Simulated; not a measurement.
# CuS2Au, r2SCAN +U: a self-consistent calculation at fixed positions

Program: an electronic-structure code (development build), plane waves with its own PAW datasets. The cell is a known structure type with other elements put in, at an estimated volume. It was generated, and needn't be a real material.

## Input

Lengths are in Å, energies in eV and positions fractional. Keys for the starting density, mixing and convergence are left out.

```yaml
crystal:
  lattice:
    - [3.5068505, 0.0, 0.0]
    - [-1.75342475, 3.03702628, 0.0]
    - [-1.75342475, 1.01234176, 6.86456944]
  atoms:
    - { symbol: Cu, position: [0.0, 0.0, 0.0] }
    - { symbol: S, position: [0.73, 0.27, 0.19] }
    - { symbol: S, position: [0.274, 0.726, 0.822] }
    - { symbol: Au, position: [0.155, 0.845, 0.465] }
kpoints:
  mp_grid: { grid: [6, 6, 3], shift: [0.5, 0.5, 0.0] }
magnetization:
  spin_polarized: false
scf:
  occupations: { method: fermi_dirac }
  lower_state_search: "off"
hamiltonian:
  pseudopotentials: { kind: paw }
  xc: r2scan
  hubbard:
    projectors: all-electron-ortho-atomic
    sites: [{ species: Cu, l: d, u_eff: 1.03 }]
basis:
  ecutwfc: 500
```

## Result

- Free energy: -21605.7834 eV per cell, -5401.4459 eV per atom (its zero depends on the PAW datasets)
- Energy extrapolated to zero smearing: -21605.7358 eV per cell
- Valence electrons: 50
- k-points at the start of the run: 33
- Spin: not polarised

Electrons near each atom are the smooth valence density's integral over a sphere (radii in Å: Cu 1.40, S 1.32, Au 1.40). The spheres may overlap, only waves up to 11 Å⁻¹ are summed, and the values aren't ionic charges.

| Atom | Electrons |
|---|---|
| Cu 1 | 18.78 |
| S 2 | 5.28 |
| S 3 | 5.30 |
| Au 4 | 17.71 |

Eigenvalues of the Hubbard occupation matrices (for one spin):

- Cu 1 3d: 0.89 0.90 0.99 0.99 0.99

Long-wave Fourier components of the smooth valence density, as its integral over the cell times exp(-iG·r), in electrons:

| h k l | d, Å | Re | Im |
|---|---|---|---|
| 0 0 1 | 6.865 | 5.22 | -3.86 |
| 0 0 2 | 3.432 | 22.9 | 5.85 |
| 1 0 0 | 3.005 | 20.4 | -9.66 |
| 0 1 0 | 3.005 | 20.4 | 9.66 |
| 1 -1 -1 | 3.005 | 20.4 | 9.66 |
| 1 0 -1 | 2.913 | 5.45 | 10.5 |
| 0 1 1 | 2.913 | 5.45 | -10.5 |
| 1 -1 0 | 2.913 | 5.44 | -10.5 |
| 1 0 1 | 2.616 | 9.40 | 6.87 |
| 1 -1 -2 | 2.616 | 9.41 | -6.87 |
| 0 1 -1 | 2.616 | 9.40 | -6.87 |
| 1 0 -2 | 2.444 | 12.4 | -9.52 |
| 0 1 2 | 2.444 | 12.4 | 9.52 |
| 1 -1 1 | 2.444 | 12.4 | 9.52 |

This state isn't known to be the ground state.
